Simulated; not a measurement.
# SiO, LDA: a self-consistent calculation at fixed positions

Program: an electronic-structure code (development build), plane waves with its own PAW datasets. The system is an isolated atom, molecule or cluster in a periodic box.

## Input

Lengths are in Å, energies in eV and positions fractional. Keys for the starting density, mixing and convergence are left out.

```yaml
crystal:
  lattice:
    - [11.280309, 0.0, 0.0]
    - [0.0, 11.470688, 0.0]
    - [0.0, 0.0, 13.118593]
  atoms:
    - { symbol: Si, position: [0.762502, 0.836676, 0.125408] }
    - { symbol: O, position: [0.683303, 0.794541, 0.259997] }
kpoints:
  mp_grid: { grid: [1, 1, 1], shift: [0.0, 0.0, 0.0] }
magnetization:
  spin_polarized: false
scf:
  occupations: { method: fermi_dirac }
  lower_state_search: "off"
hamiltonian:
  pseudopotentials: { kind: paw }
  xc: lda
basis:
  ecutwfc: 420
```

## Result

- Free energy: -1158.3583 eV per cell, -579.1791 eV per atom (its zero depends on the PAW datasets)
- Energy extrapolated to zero smearing: -1158.3583 eV per cell
- Valence electrons: 10
- k-points at the start of the run: 1
- Spin: not polarised

Electrons near each atom are the smooth valence density's integral over a sphere (radii in Å: Si 1.40, O 0.95). The spheres may overlap, only waves up to 11 Å⁻¹ are summed, and the values aren't ionic charges.

| Atom | Electrons |
|---|---|
| Si 1 | 2.64 |
| O 2 | 5.29 |

Long-wave Fourier components of the smooth valence density, as its integral over the cell times exp(-iG·r), in electrons:

| h k l | d, Å | Re | Im |
|---|---|---|---|
| 0 0 1 | 13.119 | 1.92 | -8.64 |
| 0 1 0 | 11.471 | 3.41 | 8.80 |
| 1 0 0 | 11.280 | -2.30 | 8.94 |
| 0 1 1 | 8.635 | 8.72 | -1.34 |
| 0 1 -1 | 8.635 | -6.72 | 4.24 |
| 1 0 1 | 8.553 | 8.04 | 4.10 |
| 1 0 -1 | 8.553 | -7.39 | -0.59 |
| 1 1 0 | 8.043 | -8.43 | 0.88 |
| 1 -1 0 | 8.043 | 7.31 | 5.25 |
| 1 1 1 | 6.857 | -0.90 | 8.68 |
| 1 1 -1 | 6.857 | -1.49 | -6.30 |
| 1 -1 1 | 6.857 | 6.17 | -5.66 |
| 1 -1 -1 | 6.857 | -3.24 | 6.93 |
| 0 0 2 | 6.559 | -5.90 | -1.91 |

This state isn't known to be the ground state.
